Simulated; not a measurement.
# CeSi2Cr2C, r2SCAN +U: a self-consistent calculation at fixed positions

Program: an electronic-structure code (development build), plane waves with its own PAW datasets. The cell is strained, with displaced atoms. It was generated, and needn't be a real material.

## Input

Lengths are in Å, energies in eV and positions fractional. Keys for the starting density, mixing and convergence are left out.

```yaml
crystal:
  lattice:
    - [4.014542, 0.015276, 0.014147]
    - [0.015276, 4.022387, 0.00799]
    - [0.018633, 0.010524, 5.28597]
  atoms:
    - { symbol: Ce, position: [0.003178, 0.043152, 0.007397], spin: 1.0 }
    - { symbol: Si, position: [0.522768, 0.506086, 0.200633] }
    - { symbol: Si, position: [0.530752, 0.490794, 0.768737] }
    - { symbol: Cr, position: [0.985095, 0.557669, 0.498084], spin: 3.0 }
    - { symbol: Cr, position: [0.493601, 0.99306, 0.504996], spin: 3.0 }
    - { symbol: C, position: [0.98353, 0.992638, 0.518091] }
kpoints:
  mp_grid: { grid: [5, 5, 4], shift: [0.5, 0.0, 0.0] }
magnetization:
  spin_polarized: true
scf:
  occupations: { method: fermi_dirac, width: 0.0141 }
hamiltonian:
  pseudopotentials: { kind: paw }
  xc: r2scan
  hubbard:
    projectors: all-electron-ortho-atomic
    sites:
      - { species: Ce, l: f, u_eff: 2.82 }
      - { species: Cr, l: d, u_eff: 2.6 }
basis:
  ecutwfc: 500
```

## Result

- Free energy: -14881.6048 eV per cell, -2480.2675 eV per atom (its zero depends on the PAW datasets)
- Energy extrapolated to zero smearing: -14881.6043 eV per cell
- Valence electrons: 52
- k-points at the start of the run: 51
- Spin: collinear
- Total spin moment of the cell: about 5.8 μB

Electrons near each atom are the smooth valence density's integral over a sphere (radii in Å: Ce 1.40, Si 1.40, Cr 1.40, C 1.06). The spheres may overlap, only waves up to 11 Å⁻¹ are summed, and the values aren't ionic charges. The spin moments are the program's own, from other spheres that don't overlap.

| Atom | Electrons | Spin moment, μB |
|---|---|---|
| Ce 1 | 9.47 | 0.87 |
| Si 2 | 3.76 | -0.14 |
| Si 3 | 3.85 | -0.16 |
| Cr 4 | 14.19 | 1.98 |
| Cr 5 | 13.97 | 2.44 |
| C 6 | 4.08 | -0.39 |

Long-wave Fourier components of the smooth valence density, as its integral over the cell times exp(-iG·r), in electrons:

| h k l | d, Å | Re | Im |
|---|---|---|---|
| 0 0 1 | 5.286 | -17.9 | 0.33 |
| 0 1 0 | 4.022 | 6.26 | 2.68 |
| 1 0 0 | 4.014 | 5.80 | 1.47 |
| 1 0 1 | 3.208 | 1.95 | -1.24 |
| 0 1 1 | 3.207 | 1.22 | -5.03 |
| 0 1 -1 | 3.195 | 1.06 | -5.87 |
| 1 0 -1 | 3.186 | 2.09 | -0.40 |
| 1 1 0 | 2.852 | -9.74 | 0.51 |
| 1 -1 0 | 2.831 | -9.17 | -3.23 |
| 0 0 2 | 2.643 | 21.3 | -1.43 |
| 1 1 1 | 2.518 | 17.6 | -2.82 |
| 1 1 -1 | 2.502 | 17.5 | -2.67 |
| 1 -1 1 | 2.498 | 17.0 | 4.18 |
| 1 -1 -1 | 2.493 | 16.8 | 4.33 |

This state isn't known to be the ground state. An open f shell has many self-consistent states, and a run often ends in a higher one.
